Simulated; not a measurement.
# Cs3GaF6, revPBE: a self-consistent calculation at fixed positions

Program: an electronic-structure code (development build), plane waves with its own PAW datasets. The cell matches entry 7713196 of the Crystallography Open Database, at 0.989 times its volume per atom.

## Input

Lengths are in Å, energies in eV and positions fractional. Keys for the starting density, mixing and convergence are left out.

```yaml
crystal:
  lattice:
    - [0.0, 4.706318, 4.706318]
    - [4.706318, 0.0, 4.706318]
    - [4.706318, 4.706318, 0.0]
  atoms:
    - { symbol: Cs, position: [0.75, 0.75, 0.75] }
    - { symbol: Cs, position: [0.25, 0.25, 0.25] }
    - { symbol: Cs, position: [0.0, 0.0, 0.0] }
    - { symbol: Ga, position: [0.5, 0.5, 0.5] }
    - { symbol: F, position: [0.2965, 0.7035, 0.7035] }
    - { symbol: F, position: [0.7035, 0.2965, 0.7035] }
    - { symbol: F, position: [0.7035, 0.2965, 0.2965] }
    - { symbol: F, position: [0.2965, 0.7035, 0.2965] }
    - { symbol: F, position: [0.7035, 0.7035, 0.2965] }
    - { symbol: F, position: [0.2965, 0.2965, 0.7035] }
kpoints:
  mp_grid: { grid: [4, 4, 4], shift: [0.0, 0.0, 0.0] }
magnetization:
  spin_polarized: false
scf:
  occupations: { method: fermi_dirac }
  lower_state_search: "off"
hamiltonian:
  pseudopotentials: { kind: paw }
  xc: revpbe
basis:
  ecutwfc: 420
```

## Result

- Free energy: -25689.7771 eV per cell, -2568.9777 eV per atom (its zero depends on the PAW datasets)
- Energy extrapolated to zero smearing: -25689.7771 eV per cell
- Valence electrons: 82
- k-points at the start of the run: 8
- Spin: not polarised

Electrons near each atom are the smooth valence density's integral over a sphere (radii in Å: Cs 1.40, Ga 1.40, F 0.96). The spheres may overlap, only waves up to 11 Å⁻¹ are summed, and the values aren't ionic charges.

| Atom | Electrons |
|---|---|
| Cs 1 | 6.70 |
| Cs 2 | 6.70 |
| Cs 3 | 6.77 |
| Ga 4 | 13.10 |
| F 5 | 6.73 |
| F 6 | 6.73 |
| F 7 | 6.73 |
| F 8 | 6.73 |
| F 9 | 6.73 |
| F 10 | 6.73 |

Long-wave Fourier components of the smooth valence density, as its integral over the cell times exp(-iG·r), in electrons:

| h k l | d, Å | Re | Im |
|---|---|---|---|
| 0 0 1 | 5.434 | -16.4 | 0.00 |
| 0 1 0 | 5.434 | -16.4 | 0.00 |
| 1 0 0 | 5.434 | -16.4 | 0.00 |
| 1 1 1 | 5.434 | -16.4 | 0.00 |
| 0 1 1 | 4.706 | 20.3 | 0.00 |
| 1 0 1 | 4.706 | 20.3 | 0.00 |
| 1 1 0 | 4.706 | 20.3 | 0.00 |
| 0 1 -1 | 3.328 | 12.5 | 0.00 |
| 1 0 -1 | 3.328 | 12.5 | 0.00 |
| 1 1 2 | 3.328 | 12.5 | 0.00 |
| 1 2 1 | 3.328 | 12.5 | 0.00 |
| 1 -1 0 | 3.328 | 12.5 | 0.00 |
| 2 1 1 | 3.328 | 12.5 | 0.00 |
| 0 1 2 | 2.838 | -3.90 | 0.00 |

This state isn't known to be the ground state.
